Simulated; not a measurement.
# Ba2MnBrO2, a composed functional: a self-consistent calculation at fixed positions

Program: an electronic-structure code (development build), plane waves with its own PAW datasets. The cell is a known structure type with other elements put in, at an estimated volume. It was generated, and needn't be a real material.

## Input

Lengths are in Å, energies in eV and positions fractional. Keys for the starting density, mixing and convergence are left out.

```yaml
crystal:
  lattice:
    - [4.31255729, 0.0, 0.0]
    - [-2.15627864, 3.73478902, 0.0]
    - [-2.15627864, 1.24492934, 9.87794131]
  atoms:
    - { symbol: Ba, position: [0.7475, 0.2525, 0.2425] }
    - { symbol: Ba, position: [0.2525, 0.7475, 0.7575] }
    - { symbol: Mn, position: [0.5, 0.5, 0.5], spin: 4.5 }
    - { symbol: Br, position: [0.0, 0.0, 0.0] }
    - { symbol: O, position: [0.439, 0.561, 0.317] }
    - { symbol: O, position: [0.561, 0.439, 0.683] }
kpoints:
  mp_grid: { grid: [3, 3, 1], shift: [0, 0, 0] }
magnetization:
  spin_polarized: true
scf:
  occupations: { method: fermi_dirac }
hamiltonian:
  pseudopotentials: { kind: paw }
  xc:
    exchange: pbe
    correlation: pbe
    exx: { coeff: 0.472, omega: 0.262 }
basis:
  ecutwfc: 420
```

## Result

The hybrid ran on the mesh above. Its free energy and density were then corrected to a 5×5×2 mesh, by adding the change that a PBE run showed between the two meshes.

- Free energy: -19744.6565 eV per cell, -3290.7761 eV per atom (its zero depends on the PAW datasets)
- Valence electrons: 54
- k-points at the start of the run: 4
- Spin: collinear
- Total spin moment of the cell: about 4.0 μB

Electrons near each atom are the smooth valence density's integral over a sphere (radii in Å: Ba 1.40, Mn 1.40, Br 1.40, O 0.95). The spheres may overlap, only waves up to 11 Å⁻¹ are summed, and the values aren't ionic charges. The spin moments are the program's own, from other spheres that don't overlap.

| Atom | Electrons | Spin moment, μB |
|---|---|---|
| Ba 1 | 7.37 | -0.01 |
| Ba 2 | 7.37 | -0.01 |
| Mn 3 | 14.83 | 3.56 |
| Br 4 | 6.15 | 0.00 |
| O 5 | 5.78 | -0.01 |
| O 6 | 5.78 | -0.01 |

Long-wave Fourier components of the smooth valence density, as its integral over the cell times exp(-iG·r), in electrons:

| h k l | d, Å | Re | Im |
|---|---|---|---|
| 0 0 1 | 9.878 | -11.9 | 0.00 |
| 0 0 2 | 4.939 | -2.26 | 0.00 |
| 0 1 0 | 3.705 | -17.2 | 0.00 |
| 1 0 0 | 3.705 | -17.2 | 0.00 |
| 1 -1 -1 | 3.705 | -17.3 | 0.00 |
| 0 1 1 | 3.622 | 13.3 | 0.00 |
| 1 0 -1 | 3.622 | 13.3 | 0.00 |
| 1 -1 0 | 3.622 | 13.4 | 0.00 |
| 1 0 1 | 3.335 | 22.9 | 0.00 |
| 0 1 -1 | 3.335 | 22.9 | 0.00 |
| 1 -1 -2 | 3.335 | 22.9 | 0.00 |
| 0 0 3 | 3.293 | 0.73 | 0.00 |
| 0 1 2 | 3.160 | -4.66 | 0.00 |
| 1 -1 1 | 3.160 | -4.71 | 0.00 |

This state isn't known to be the ground state.
